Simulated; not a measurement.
# Pd8, a composed functional: a self-consistent calculation at fixed positions

Program: an electronic-structure code (development build), plane waves with its own PAW datasets. The cell is disordered. It was generated, and needn't be a real material.

## Input

Lengths are in Å, energies in eV and positions fractional. Keys for the starting density, mixing and convergence are left out.

```yaml
crystal:
  lattice:
    - [5.007688, 0.294882, 0.69019]
    - [0.586091, 4.880897, 0.262223]
    - [0.838799, -0.683131, 5.478056]
  atoms:
    - { symbol: Pd, position: [0.802907, 0.290109, 0.374432] }
    - { symbol: Pd, position: [0.101786, 0.816268, 0.25951] }
    - { symbol: Pd, position: [0.996827, 0.050145, 0.889373] }
    - { symbol: Pd, position: [0.592279, 0.537423, 0.072691] }
    - { symbol: Pd, position: [0.331344, 0.138875, 0.482016] }
    - { symbol: Pd, position: [0.840347, 0.677575, 0.662504] }
    - { symbol: Pd, position: [0.206619, 0.482116, 0.8735] }
    - { symbol: Pd, position: [0.475573, 0.054259, 0.004989] }
kpoints:
  mp_grid: { grid: [4, 4, 4], shift: [0.0, 0.0, 0.5] }
magnetization:
  spin_polarized: false
scf:
  occupations: { method: methfessel_paxton, width: 0.0941 }
  lower_state_search: "off"
hamiltonian:
  pseudopotentials: { kind: paw }
  xc: { exchange: { rpw86: 0.17, pbe: 0.83 }, correlation: lyp }
basis:
  ecutwfc: 420
```

## Result

- Free energy: -55815.9559 eV per cell, -6976.9945 eV per atom (its zero depends on the PAW datasets)
- Energy extrapolated to zero smearing: -55815.9558 eV per cell
- Valence electrons: 144
- k-points at the start of the run: 32
- Spin: not polarised

Electrons near each atom are the smooth valence density's integral over a sphere (radii in Å: Pd 1.40). The spheres may overlap, only waves up to 11 Å⁻¹ are summed, and the values aren't ionic charges.

| Atom | Electrons |
|---|---|
| Pd 1 | 17.39 |
| Pd 2 | 17.59 |
| Pd 3 | 17.53 |
| Pd 4 | 17.53 |
| Pd 5 | 17.36 |
| Pd 6 | 17.49 |
| Pd 7 | 17.51 |
| Pd 8 | 17.55 |

Long-wave Fourier components of the smooth valence density, as its integral over the cell times exp(-iG·r), in electrons:

| h k l | d, Å | Re | Im |
|---|---|---|---|
| 0 0 1 | 5.337 | 16.8 | -1.32 |
| 0 1 0 | 4.812 | 4.27 | -6.69 |
| 1 0 0 | 4.765 | 9.27 | -3.44 |
| 1 0 1 | 4.212 | -9.75 | 2.71 |
| 1 1 0 | 3.797 | 0.18 | -0.52 |
| 0 1 -1 | 3.781 | 1.39 | 11.5 |
| 0 1 1 | 3.397 | -5.24 | 1.29 |
| 1 1 1 | 3.333 | 1.92 | -21.1 |
| 1 0 -1 | 3.132 | -12.3 | -14.8 |
| 1 -1 0 | 3.084 | 5.93 | -25.9 |
| 1 -1 1 | 3.028 | -8.19 | 34.8 |
| 1 1 -1 | 2.900 | 20.0 | 29.0 |
| 1 0 2 | 2.683 | -14.8 | 14.4 |
| 0 0 2 | 2.669 | 13.6 | 16.6 |

This state isn't known to be the ground state.
